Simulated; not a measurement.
# Se6As, r2SCAN: a self-consistent calculation at fixed positions

Program: an electronic-structure code (development build), plane waves with its own PAW datasets. The cell is a known structure type with other elements put in, then strained and with its atoms displaced. It was generated, and needn't be a real material.

## Input

Lengths are in Å, energies in eV and positions fractional. Keys for the starting density, mixing and convergence are left out.

```yaml
crystal:
  lattice:
    - [-0.120628, 5.950899, -0.046007]
    - [5.81618, -0.120628, -0.24828]
    - [3.09612, 2.961155, -6.045336]
  atoms:
    - { symbol: Se, position: [0.491508, 0.554252, 0.949338] }
    - { symbol: Se, position: [0.225818, 0.72238, 0.558772] }
    - { symbol: Se, position: [0.887104, 0.240074, 0.828462] }
    - { symbol: Se, position: [0.691856, 0.731289, 0.193877] }
    - { symbol: Se, position: [0.353687, 0.902247, 0.800029] }
    - { symbol: Se, position: [0.105443, 0.152342, 0.228831] }
    - { symbol: As, position: [0.715109, 0.269752, 0.507118] }
kpoints:
  mp_grid: { grid: [4, 4, 3], shift: [0.0, 0.0, 0.0] }
magnetization:
  spin_polarized: false
scf:
  occupations: { method: tetrahedron }
  lower_state_search: "off"
hamiltonian:
  pseudopotentials: { kind: paw }
  xc: r2scan
basis:
  ecutwfc: 500
```

## Result

- Free energy: -37729.5673 eV per cell, -5389.9382 eV per atom (its zero depends on the PAW datasets)
- Valence electrons: 111
- k-points at the start of the run: 26
- Spin: not polarised

Electrons near each atom are the smooth valence density's integral over a sphere (radii in Å: Se 1.40, As 1.40). The spheres may overlap, only waves up to 11 Å⁻¹ are summed, and the values aren't ionic charges.

| Atom | Electrons |
|---|---|
| Se 1 | 14.99 |
| Se 2 | 14.67 |
| Se 3 | 14.73 |
| Se 4 | 14.72 |
| Se 5 | 15.11 |
| Se 6 | 14.72 |
| As 7 | 13.72 |

Long-wave Fourier components of the smooth valence density, as its integral over the cell times exp(-iG·r), in electrons:

| h k l | d, Å | Re | Im |
|---|---|---|---|
| 0 0 1 | 5.881 | 5.00 | 8.70 |
| 0 1 1 | 5.385 | -3.58 | 3.62 |
| 1 0 1 | 5.346 | 0.68 | -4.71 |
| 1 0 0 | 5.269 | -6.31 | 0.56 |
| 0 1 0 | 5.033 | 1.46 | 2.10 |
| 1 -1 0 | 4.241 | -7.29 | 14.6 |
| 1 1 1 | 4.066 | -9.63 | 6.97 |
| 1 -1 -1 | 3.523 | 30.4 | 53.0 |
| 1 1 2 | 3.464 | 44.1 | 42.4 |
| 0 1 2 | 3.384 | -9.79 | 2.65 |
| 1 -1 1 | 3.362 | 29.4 | -27.2 |
| 1 0 2 | 3.301 | -17.0 | -1.10 |
| 1 0 -1 | 3.246 | -17.2 | 10.2 |
| 1 1 0 | 3.237 | 28.9 | -34.8 |

This state isn't known to be the ground state.
